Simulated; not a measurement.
# WP, a composed functional: a self-consistent calculation at fixed positions

Program: an electronic-structure code (development build), plane waves with its own PAW datasets. The cell is a known structure type with other elements put in, at an estimated volume. It was generated, and needn't be a real material.

## Input

Lengths are in Å, energies in eV and positions fractional. Keys for the starting density, mixing and convergence are left out.

```yaml
crystal:
  lattice:
    - [3.270153, 0.0, 0.0]
    - [-1.635077, 2.83204, 0.0]
    - [0.0, 0.0, 3.193857]
  atoms:
    - { symbol: W, position: [0.0, 0.0, 0.0], spin: 1.0 }
    - { symbol: P, position: [0.6667, 0.3333, 0.5] }
kpoints:
  mp_grid: { grid: [4, 4, 3], shift: [0, 0, 0] }
magnetization:
  spin_polarized: true
scf:
  occupations: { method: cold, width: 0.1462 }
hamiltonian:
  pseudopotentials: { kind: paw }
  xc:
    exchange: pbe
    correlation: pbe
    exx: [{ coeff: 0.207, omega: 1.045 }, { coeff: 0.097 }]
basis:
  ecutwfc: 420
```

## Result

The hybrid ran on the mesh above. Its free energy and density were then corrected to a 6×6×6 mesh, by adding the change that a PBE run showed between the two meshes.

- Free energy: -11141.4719 eV per cell, -5570.7359 eV per atom (its zero depends on the PAW datasets)
- Valence electrons: 19
- Spin: collinear
- Total spin moment of the cell: about 0.0 μB

Electrons near each atom are the smooth valence density's integral over a sphere (radii in Å: W 1.40, P 1.39). The spheres may overlap, only waves up to 11 Å⁻¹ are summed, and the values aren't ionic charges. The spin moments are the program's own, from other spheres that don't overlap.

| Atom | Electrons | Spin moment, μB |
|---|---|---|
| W 1 | 12.67 | -0.03 |
| P 2 | 5.27 | 0.00 |

Long-wave Fourier components of the smooth valence density, as the integral over the cell of the density times exp(-iG·r), in electrons:

| h k l | d, Å | Re | Im |
|---|---|---|---|
| 0 0 1 | 3.194 | 5.85 | 0.00 |
| 0 1 0 | 2.832 | 6.04 | -1.32 |
| 1 0 0 | 2.832 | 6.03 | 1.32 |
| 1 -1 0 | 2.832 | 6.03 | -1.32 |
| 0 1 1 | 2.119 | 4.58 | 0.44 |
| 0 1 -1 | 2.119 | 4.58 | 0.44 |
| 1 0 1 | 2.119 | 4.57 | -0.44 |
| 1 0 -1 | 2.119 | 4.57 | -0.44 |
| 1 -1 1 | 2.119 | 4.57 | 0.44 |
| 1 -1 -1 | 2.119 | 4.57 | 0.44 |
| 1 1 0 | 1.635 | 2.27 | 0.00 |
| 2 -1 0 | 1.635 | 2.25 | 0.00 |
| 1 -2 0 | 1.635 | 2.27 | 0.00 |
| 0 0 2 | 1.597 | 1.97 | 0.00 |

This state isn't known to be the ground state. The atoms' spin moments are those before the correction to the finer mesh.
